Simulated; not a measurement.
# InAg3, a composed functional: a self-consistent calculation at fixed positions

Program: an electronic-structure code (development build), plane waves with its own PAW datasets. The cell is strained, with displaced atoms. It was generated, and needn't be a real material.

## Input

Lengths are in Å, energies in eV and positions fractional. Keys for the starting density, mixing and convergence are left out.

```yaml
crystal:
  lattice:
    - [4.055901, 0.017212, -0.004277]
    - [0.017212, 4.053738, -0.005927]
    - [-0.004277, -0.005927, 4.049319]
  atoms:
    - { symbol: In, position: [0.982187, 0.999946, 0.986606] }
    - { symbol: Ag, position: [0.997535, 0.481029, 0.473136] }
    - { symbol: Ag, position: [0.509014, 0.993937, 0.505575] }
    - { symbol: Ag, position: [0.507026, 0.471386, 0.033295] }
kpoints:
  mp_grid: { grid: [3, 3, 3], shift: [0, 0, 0] }
magnetization:
  spin_polarized: false
scf:
  occupations: { method: cold, width: 0.0112 }
hamiltonian:
  pseudopotentials: { kind: paw }
  xc:
    exchange: hjs_pbesol
    correlation: pbesol
    exx: { coeff: 0.279, omega: 0.191 }
basis:
  ecutwfc: 420
```

## Result

The hybrid ran on the mesh above. Its free energy and density were then corrected to a 5×5×5 mesh, by adding the change that a PBEsol run showed between the two meshes.

- Free energy: -28191.7750 eV per cell, -7047.9438 eV per atom (its zero depends on the PAW datasets)
- Valence electrons: 70
- k-points at the start of the run: 14
- Spin: not polarised

Electrons near each atom are the smooth valence density's integral over a sphere (radii in Å: In 1.40, Ag 1.40). The spheres may overlap, only waves up to 11 Å⁻¹ are summed, and the values aren't ionic charges.

| Atom | Electrons |
|---|---|
| In 1 | 11.63 |
| Ag 2 | 18.27 |
| Ag 3 | 18.26 |
| Ag 4 | 18.28 |

Long-wave Fourier components of the smooth valence density, as its integral over the cell times exp(-iG·r), in electrons:

| h k l | d, Å | Re | Im |
|---|---|---|---|
| 1 0 0 | 4.056 | -5.67 | 2.81 |
| 0 1 0 | 4.054 | -5.31 | -3.91 |
| 0 0 1 | 4.049 | -5.78 | -4.34 |
| 1 1 0 | 2.879 | -5.03 | 1.06 |
| 0 1 -1 | 2.869 | -4.06 | -6.76 |
| 1 0 -1 | 2.869 | -4.67 | -0.20 |
| 1 0 1 | 2.863 | -4.57 | 1.11 |
| 0 1 1 | 2.861 | -5.50 | 4.41 |
| 1 -1 0 | 2.855 | -5.20 | 0.51 |
| 1 1 -1 | 2.350 | 35.7 | 3.41 |
| 1 1 1 | 2.343 | 35.5 | 2.88 |
| 1 -1 1 | 2.334 | 34.9 | -3.75 |
| 1 -1 -1 | 2.333 | 35.6 | -3.32 |
| 2 0 0 | 2.028 | 30.2 | -0.38 |

This state isn't known to be the ground state.
